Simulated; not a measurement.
# Zn4Ga12, r2SCAN: a self-consistent calculation at fixed positions

Program: an electronic-structure code (development build), plane waves with its own PAW datasets. The cell is a known structure type with other elements put in, then strained and with its atoms displaced. It was generated, and needn't be a real material.

## Input

Lengths are in Å, energies in eV and positions fractional. Keys for the starting density, mixing and convergence are left out.

```yaml
crystal:
  lattice:
    - [6.645492, 0.011018, -0.134093]
    - [0.011018, 6.600319, -0.119437]
    - [-0.138926, -0.123741, 6.696336]
  atoms:
    - { symbol: Zn, position: [0.352224, 0.342078, 0.001618] }
    - { symbol: Zn, position: [0.15448, 0.847837, 0.489094] }
    - { symbol: Zn, position: [0.668617, 0.659435, 0.995659] }
    - { symbol: Zn, position: [0.825561, 0.167618, 0.495161] }
    - { symbol: Ga, position: [0.999564, 0.498576, 0.007663] }
    - { symbol: Ga, position: [0.001054, 0.497508, 0.492324] }
    - { symbol: Ga, position: [0.505279, 0.017569, 0.488882] }
    - { symbol: Ga, position: [0.494604, 0.987088, 0.007122] }
    - { symbol: Ga, position: [0.152619, 0.160994, 0.26224] }
    - { symbol: Ga, position: [0.348501, 0.644699, 0.759187] }
    - { symbol: Ga, position: [0.83654, 0.839719, 0.264715] }
    - { symbol: Ga, position: [0.662896, 0.349728, 0.755421] }
    - { symbol: Ga, position: [0.662357, 0.344718, 0.229388] }
    - { symbol: Ga, position: [0.845988, 0.846755, 0.740111] }
    - { symbol: Ga, position: [0.347609, 0.651934, 0.233053] }
    - { symbol: Ga, position: [0.150112, 0.152089, 0.73074] }
kpoints:
  mp_grid: { grid: [3, 3, 3], shift: [0.5, 0.5, 0.5] }
magnetization:
  spin_polarized: false
scf:
  occupations: { method: gaussian, width: 0.0404 }
  lower_state_search: "off"
hamiltonian:
  pseudopotentials: { kind: paw }
  xc: r2scan
basis:
  ecutwfc: 500
```

## Result

- Free energy: -58781.6436 eV per cell, -3673.8527 eV per atom (its zero depends on the PAW datasets)
- Energy extrapolated to zero smearing: -58781.6408 eV per cell
- Valence electrons: 204
- k-points at the start of the run: 14
- Spin: not polarised

Electrons near each atom are the smooth valence density's integral over a sphere (radii in Å: Zn 1.40, Ga 1.40). The spheres may overlap, only waves up to 11 Å⁻¹ are summed, and the values aren't ionic charges.

| Atom | Electrons |
|---|---|
| Zn 1 | 11.66 |
| Zn 2 | 11.63 |
| Zn 3 | 11.75 |
| Zn 4 | 11.74 |
| Ga 5 | 11.95 |
| Ga 6 | 11.96 |
| Ga 7 | 11.97 |
| Ga 8 | 11.95 |
| Ga 9 | 11.93 |
| Ga 10 | 11.93 |
| Ga 11 | 12.01 |
| Ga 12 | 11.98 |
| Ga 13 | 12.00 |
| Ga 14 | 11.92 |
| Ga 15 | 11.96 |
| Ga 16 | 11.97 |

Long-wave Fourier components of the smooth valence density, as its integral over the cell times exp(-iG·r), in electrons:

| h k l | d, Å | Re | Im |
|---|---|---|---|
| 0 0 1 | 6.689 | -0.25 | -3.30 |
| 1 0 0 | 6.641 | -0.16 | 2.91 |
| 0 1 0 | 6.597 | -1.76 | -1.53 |
| 1 0 -1 | 4.812 | -25.2 | -0.36 |
| 0 1 -1 | 4.785 | -26.1 | 3.83 |
| 1 1 0 | 4.686 | -4.38 | -0.30 |
| 1 -1 0 | 4.675 | -4.34 | -0.57 |
| 1 0 1 | 4.620 | -26.0 | -0.01 |
| 0 1 1 | 4.614 | -26.0 | 2.41 |
| 1 1 -1 | 3.940 | -22.4 | -4.88 |
| 1 -1 -1 | 3.837 | 22.4 | -2.53 |
| 1 -1 1 | 3.827 | 22.8 | 4.26 |
| 1 1 1 | 3.743 | -21.7 | 0.85 |
| 0 0 2 | 3.344 | -1.65 | -0.43 |

This state isn't known to be the ground state.
